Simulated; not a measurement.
# Na4O3Pt2, PBE: a self-consistent calculation at fixed positions

Program: an electronic-structure code (development build), plane waves with its own PAW datasets. The cell is a crystal's, with a point defect. It was generated, and needn't be a real material.

## Input

Lengths are in Å, energies in eV and positions fractional. Keys for the starting density, mixing and convergence are left out.

```yaml
crystal:
  lattice:
    - [-2.292308, 1.507444, 4.726549]
    - [4.575845, 0.010761, -0.007695]
    - [0.014641, 6.142968, -0.029821]
  atoms:
    - { symbol: Na, position: [0.647106, 0.336815, 0.843252] }
    - { symbol: Na, position: [0.663798, 0.334396, 0.332686] }
    - { symbol: Na, position: [0.37259, 0.66361, 0.694829] }
    - { symbol: Na, position: [0.351567, 0.692658, 0.148695] }
    - { symbol: O, position: [0.721701, 0.800935, 0.308826] }
    - { symbol: O, position: [0.281758, 0.120212, 0.182447] }
    - { symbol: O, position: [0.270436, 0.114704, 0.679162] }
    - { symbol: Pt, position: [0.962323, 0.028107, 0.051014] }
    - { symbol: Pt, position: [0.981052, 0.963983, 0.489355] }
kpoints:
  mp_grid: { grid: [4, 5, 3], shift: [0.0, 0.5, 0.0] }
magnetization:
  spin_polarized: false
scf:
  occupations: { method: fermi_dirac }
  lower_state_search: "off"
hamiltonian:
  pseudopotentials: { kind: paw }
  xc: pbe
basis:
  ecutwfc: 420
```

## Result

- Free energy: -32690.8781 eV per cell, -3632.3198 eV per atom (its zero depends on the PAW datasets)
- Energy extrapolated to zero smearing: -32690.8528 eV per cell
- Valence electrons: 90
- k-points at the start of the run: 31
- Spin: not polarised

Electrons near each atom are the smooth valence density's integral over a sphere (radii in Å: Na 1.40, O 0.95, Pt 1.40). The spheres may overlap, only waves up to 11 Å⁻¹ are summed, and the values aren't ionic charges.

| Atom | Electrons |
|---|---|
| Na 1 | 8.39 |
| Na 2 | 8.64 |
| Na 3 | 8.41 |
| Na 4 | 8.51 |
| O 5 | 5.95 |
| O 6 | 5.70 |
| O 7 | 5.57 |
| Pt 8 | 17.59 |
| Pt 9 | 17.23 |

Long-wave Fourier components of the smooth valence density, as its integral over the cell times exp(-iG·r), in electrons:

| h k l | d, Å | Re | Im |
|---|---|---|---|
| 0 0 1 | 5.859 | -0.41 | -10.3 |
| 1 0 0 | 4.730 | 7.10 | 0.93 |
| 1 0 1 | 4.379 | 4.60 | -7.53 |
| 1 -1 0 | 4.125 | 23.8 | -2.23 |
| 0 1 0 | 4.114 | 21.8 | -0.93 |
| 0 1 1 | 3.605 | 1.40 | -12.3 |
| 1 -1 1 | 3.593 | -2.69 | -0.03 |
| 1 0 -1 | 3.236 | -7.81 | 2.89 |
| 1 -1 -1 | 3.189 | -6.21 | 11.0 |
| 0 1 -1 | 3.171 | -4.26 | 2.17 |
| 0 0 2 | 2.930 | -2.75 | -7.58 |
| 1 0 2 | 2.913 | 2.17 | 1.97 |
| 2 -1 1 | 2.627 | 7.13 | 5.24 |
| 1 1 1 | 2.626 | 3.84 | -1.85 |

This state isn't known to be the ground state.
